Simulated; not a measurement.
# AlSiLi, r2SCAN: a self-consistent calculation at fixed positions

Program: an electronic-structure code (development build), plane waves with its own PAW datasets. The cell is a crystal's, with a point defect. It was generated, and needn't be a real material.

## Input

Lengths are in Å, energies in eV and positions fractional. Keys for the starting density, mixing and convergence are left out.

```yaml
crystal:
  lattice:
    - [-0.014398, 2.822634, 2.790117]
    - [2.948692, -0.039402, 2.81512]
    - [2.929807, 2.828752, -0.020516]
  atoms:
    - { symbol: Al, position: [0.976015, 0.964107, 0.009963] }
    - { symbol: Si, position: [0.500545, 0.481497, 0.502307] }
    - { symbol: Li, position: [0.268184, 0.238247, 0.262664] }
kpoints:
  mp_grid: { grid: [5, 5, 5], shift: [0.0, 0.0, 0.0] }
magnetization:
  spin_polarized: false
scf:
  occupations: { method: tetrahedron }
  lower_state_search: "off"
hamiltonian:
  pseudopotentials: { kind: paw }
  xc: r2scan
basis:
  ecutwfc: 500
```

## Result

- Free energy: -1383.9023 eV per cell, -461.3008 eV per atom (its zero depends on the PAW datasets)
- Valence electrons: 10
- k-points at the start of the run: 63
- Spin: not polarised

Electrons near each atom are the smooth valence density's integral over a sphere (radii in Å: Al 1.40, Si 1.40, Li 1.40). The spheres may overlap, only waves up to 11 Å⁻¹ are summed, and the values aren't ionic charges.

| Atom | Electrons |
|---|---|
| Al 1 | 1.92 |
| Si 2 | 3.23 |
| Li 3 | 3.50 |

Long-wave Fourier components of the smooth valence density, as its integral over the cell times exp(-iG·r), in electrons:

| h k l | d, Å | Re | Im |
|---|---|---|---|
| 0 1 0 | 3.342 | -0.61 | -2.02 |
| 0 0 1 | 3.314 | -0.90 | -2.04 |
| 1 0 0 | 3.302 | -0.99 | -1.87 |
| 1 1 1 | 3.281 | -0.49 | 2.09 |
| 0 1 1 | 2.946 | -0.50 | 0.18 |
| 1 0 1 | 2.845 | -0.61 | 0.39 |
| 1 1 0 | 2.813 | -0.74 | 0.30 |
| 1 -1 0 | 2.058 | 1.37 | -0.27 |
| 1 2 1 | 2.036 | 1.37 | -0.11 |
| 1 1 2 | 2.035 | 1.36 | -0.31 |
| 1 0 -1 | 2.033 | 1.36 | -0.07 |
| 0 1 -1 | 2.016 | 1.29 | 0.18 |
| 2 1 1 | 1.984 | 1.25 | -0.39 |
| 0 2 1 | 1.772 | -0.07 | 1.33 |

This state isn't known to be the ground state.
